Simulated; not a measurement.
# Bi2O2Cl2, PBE: a self-consistent calculation at fixed positions

Program: an electronic-structure code (development build), plane waves with its own PAW datasets. The cell is strained, with displaced atoms. It was generated, and needn't be a real material.

## Input

Lengths are in Å, energies in eV and positions fractional. Keys for the starting density, mixing and convergence are left out.

```yaml
crystal:
  lattice:
    - [3.929504, 0.1517, -0.038214]
    - [0.1517, 3.935845, 0.035634]
    - [-0.072372, 0.067486, 7.252463]
  atoms:
    - { symbol: Bi, position: [0.007512, 0.49387, 0.163566] }
    - { symbol: Bi, position: [0.509676, 0.010784, 0.833749] }
    - { symbol: O, position: [0.973134, 0.997736, 0.994268] }
    - { symbol: O, position: [0.496842, 0.483895, 0.999437] }
    - { symbol: Cl, position: [0.003586, 0.502727, 0.651203] }
    - { symbol: Cl, position: [0.507933, 0.99686, 0.35921] }
kpoints:
  mp_grid: { grid: [5, 5, 3], shift: [0.0, 0.5, 0.0] }
magnetization:
  spin_polarized: false
scf:
  occupations: { method: fermi_dirac }
  lower_state_search: "off"
hamiltonian:
  pseudopotentials: { kind: paw }
  xc: pbe
basis:
  ecutwfc: 420
```

## Result

- Free energy: -28089.0963 eV per cell, -4681.5160 eV per atom (its zero depends on the PAW datasets)
- Energy extrapolated to zero smearing: -28089.0963 eV per cell
- Valence electrons: 56
- k-points at the start of the run: 38
- Spin: not polarised

Electrons near each atom are the smooth valence density's integral over a sphere (radii in Å: Bi 1.40, O 0.95, Cl 1.28). The spheres may overlap, only waves up to 11 Å⁻¹ are summed, and the values aren't ionic charges.

| Atom | Electrons |
|---|---|
| Bi 1 | 12.61 |
| Bi 2 | 12.67 |
| O 3 | 5.70 |
| O 4 | 5.68 |
| Cl 5 | 6.21 |
| Cl 6 | 6.20 |

Long-wave Fourier components of the smooth valence density, as its integral over the cell times exp(-iG·r), in electrons:

| h k l | d, Å | Re | Im |
|---|---|---|---|
| 0 0 1 | 7.250 | 17.1 | 0.60 |
| 0 1 0 | 3.926 | 0.02 | -1.31 |
| 1 0 0 | 3.920 | -0.06 | 1.00 |
| 0 0 2 | 3.625 | -1.39 | 0.40 |
| 0 1 1 | 3.481 | -0.12 | 7.84 |
| 1 0 -1 | 3.479 | 0.86 | 9.22 |
| 0 1 -1 | 3.425 | -0.54 | -9.73 |
| 1 0 1 | 3.419 | -0.30 | -7.73 |
| 1 1 0 | 2.888 | -12.9 | 2.57 |
| 0 1 2 | 2.690 | 0.32 | 18.1 |
| 1 0 -2 | 2.690 | 0.65 | 18.1 |
| 1 1 -1 | 2.684 | 5.55 | 1.60 |
| 1 1 1 | 2.682 | 4.08 | 1.65 |
| 1 -1 0 | 2.673 | -11.4 | 1.05 |

This state isn't known to be the ground state.
